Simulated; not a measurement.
# Te8Nb6, a composed functional +U: a self-consistent calculation at fixed positions

Program: an electronic-structure code (development build), plane waves with its own PAW datasets. The cell matches entry 2310663 of the Crystallography Open Database, at 1.001 times its volume per atom.

## Input

Lengths are in Å, energies in eV and positions fractional. Keys for the starting density, mixing and convergence are left out.

```yaml
crystal:
  lattice:
    - [10.67482351, 0.0, 0.0]
    - [-5.33741176, 9.24467126, 0.0]
    - [0.0, 0.0, 3.64810668]
  atoms:
    - { symbol: Te, position: [0.3389, 0.2731, 0.25] }
    - { symbol: Te, position: [0.0658, 0.3389, 0.75] }
    - { symbol: Te, position: [0.7269, 0.0658, 0.25] }
    - { symbol: Te, position: [0.6611, 0.7269, 0.75] }
    - { symbol: Te, position: [0.9342, 0.6611, 0.25] }
    - { symbol: Te, position: [0.2731, 0.9342, 0.75] }
    - { symbol: Nb, position: [0.4886, 0.1039, 0.25] }
    - { symbol: Nb, position: [0.3847, 0.4886, 0.75] }
    - { symbol: Nb, position: [0.8961, 0.3847, 0.25] }
    - { symbol: Nb, position: [0.5114, 0.8961, 0.75] }
    - { symbol: Nb, position: [0.6153, 0.5114, 0.25] }
    - { symbol: Nb, position: [0.1039, 0.6153, 0.75] }
    - { symbol: Te, position: [0.6667, 0.3333, 0.75] }
    - { symbol: Te, position: [0.3334, 0.6667, 0.25] }
kpoints:
  mp_grid: { grid: [2, 2, 5], shift: [0.0, 0.0, 0.5] }
magnetization:
  spin_polarized: false
scf:
  occupations: { method: fermi_dirac }
  lower_state_search: "off"
hamiltonian:
  pseudopotentials: { kind: paw }
  xc: { exchange: b88, correlation: pbe }
  hubbard: { projectors: atomic, sites: [{ species: Nb, l: d, u_eff: 2.7 }] }
basis:
  ecutwfc: 420
```

## Result

- Free energy: -83400.6329 eV per cell, -5957.1881 eV per atom (its zero depends on the PAW datasets)
- Energy extrapolated to zero smearing: -83400.5724 eV per cell
- Valence electrons: 206
- k-points at the start of the run: 12
- Spin: not polarised

Electrons near each atom are the smooth valence density's integral over a sphere (radii in Å: Te 1.40, Nb 1.40). The spheres may overlap, only waves up to 11 Å⁻¹ are summed, and the values aren't ionic charges.

| Atom | Electrons |
|---|---|
| Te 1 | 14.24 |
| Te 2 | 14.24 |
| Te 3 | 14.24 |
| Te 4 | 14.24 |
| Te 5 | 14.24 |
| Te 6 | 14.24 |
| Nb 7 | 11.42 |
| Nb 8 | 11.42 |
| Nb 9 | 11.42 |
| Nb 10 | 11.42 |
| Nb 11 | 11.42 |
| Nb 12 | 11.42 |
| Te 13 | 14.32 |
| Te 14 | 14.32 |

Eigenvalues of the Hubbard occupation matrices (for one spin):

- Nb 7 4d: 0.50 0.56 0.62 0.71 0.74
- Nb 8 4d: 0.50 0.56 0.62 0.71 0.74
- Nb 9 4d: 0.50 0.56 0.62 0.71 0.74
- Nb 10 4d: 0.50 0.56 0.62 0.71 0.74
- Nb 11 4d: 0.50 0.56 0.62 0.71 0.74
- Nb 12 4d: 0.50 0.56 0.62 0.71 0.74

Long-wave Fourier components of the smooth valence density, as its integral over the cell times exp(-iG·r), in electrons:

| h k l | d, Å | Re | Im |
|---|---|---|---|
| 0 1 0 | 9.245 | -30.6 | 0.00 |
| 1 -1 0 | 9.245 | -30.6 | 0.00 |
| 1 0 0 | 9.245 | -30.6 | 0.00 |
| 1 -2 0 | 5.337 | -15.5 | -0.01 |
| 1 1 0 | 5.337 | -15.5 | -0.01 |
| 2 -1 0 | 5.337 | -15.5 | -0.02 |
| 0 2 0 | 4.622 | -3.58 | 0.00 |
| 2 -2 0 | 4.622 | -3.57 | 0.01 |
| 2 0 0 | 4.622 | -3.57 | 0.01 |
| 1 -3 0 | 3.494 | -12.4 | 0.00 |
| 1 2 0 | 3.494 | -5.60 | 0.00 |
| 2 -3 0 | 3.494 | -5.62 | 0.01 |
| 2 1 0 | 3.494 | -12.5 | 0.01 |
| 3 -2 0 | 3.494 | -12.4 | 0.01 |

This state isn't known to be the ground state.
